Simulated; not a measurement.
# AuOK3, PBE: a self-consistent calculation at fixed positions

Program: an electronic-structure code (development build), plane waves with its own PAW datasets. The cell is disordered. It was generated, and needn't be a real material.

## Input

Lengths are in Å, energies in eV and positions fractional. Keys for the starting density, mixing and convergence are left out.

```yaml
crystal:
  lattice:
    - [3.500842, 3.720029, 0.057639]
    - [-5.018479, 1.230878, 0.401279]
    - [-0.340939, -0.632948, 6.945636]
  atoms:
    - { symbol: Au, position: [0.376253, 0.138859, 0.496108] }
    - { symbol: O, position: [0.238149, 0.295038, 0.204324] }
    - { symbol: K, position: [0.428932, 0.099896, 0.938517] }
    - { symbol: K, position: [0.944272, 0.578299, 0.274289] }
    - { symbol: K, position: [0.727883, 0.792769, 0.663326] }
kpoints:
  mp_grid: { grid: [4, 4, 3], shift: [0.0, 0.0, 0.5] }
magnetization:
  spin_polarized: false
scf:
  occupations: { method: fermi_dirac }
  lower_state_search: "off"
hamiltonian:
  pseudopotentials: { kind: paw }
  xc: pbe
basis:
  ecutwfc: 420
```

## Result

- Free energy: -18329.5091 eV per cell, -3665.9018 eV per atom (its zero depends on the PAW datasets)
- Energy extrapolated to zero smearing: -18329.5029 eV per cell
- Valence electrons: 52
- k-points at the start of the run: 26
- Spin: not polarised

Electrons near each atom are the smooth valence density's integral over a sphere (radii in Å: Au 1.40, O 0.95, K 1.40). The spheres may overlap, only waves up to 11 Å⁻¹ are summed, and the values aren't ionic charges.

| Atom | Electrons |
|---|---|
| Au 1 | 17.83 |
| O 2 | 5.44 |
| K 3 | 7.88 |
| K 4 | 7.87 |
| K 5 | 7.87 |

Long-wave Fourier components of the smooth valence density, as the integral over the cell of the density times exp(-iG·r), in electrons:

| h k l | d, Å | Re | Im |
|---|---|---|---|
| 0 0 1 | 6.939 | -13.8 | -4.22 |
| 0 1 0 | 4.508 | 9.64 | -11.5 |
| 1 0 0 | 4.450 | -11.2 | -10.3 |
| 1 -1 0 | 4.413 | 4.73 | -21.2 |
| 1 -1 -1 | 3.925 | -1.57 | 6.35 |
| 0 1 1 | 3.905 | -10.9 | 12.5 |
| 1 0 -1 | 3.822 | 11.9 | 11.1 |
| 1 0 1 | 3.674 | -2.51 | -6.09 |
| 0 1 -1 | 3.667 | 0.80 | -7.15 |
| 1 -1 1 | 3.550 | -7.02 | 11.3 |
| 0 0 2 | 3.470 | 4.86 | -1.86 |
| 1 -1 -2 | 2.887 | -10.2 | -4.17 |
| 0 1 2 | 2.845 | 17.8 | -10.2 |
| 1 0 -2 | 2.796 | -18.1 | -7.84 |

This state isn't known to be the ground state.
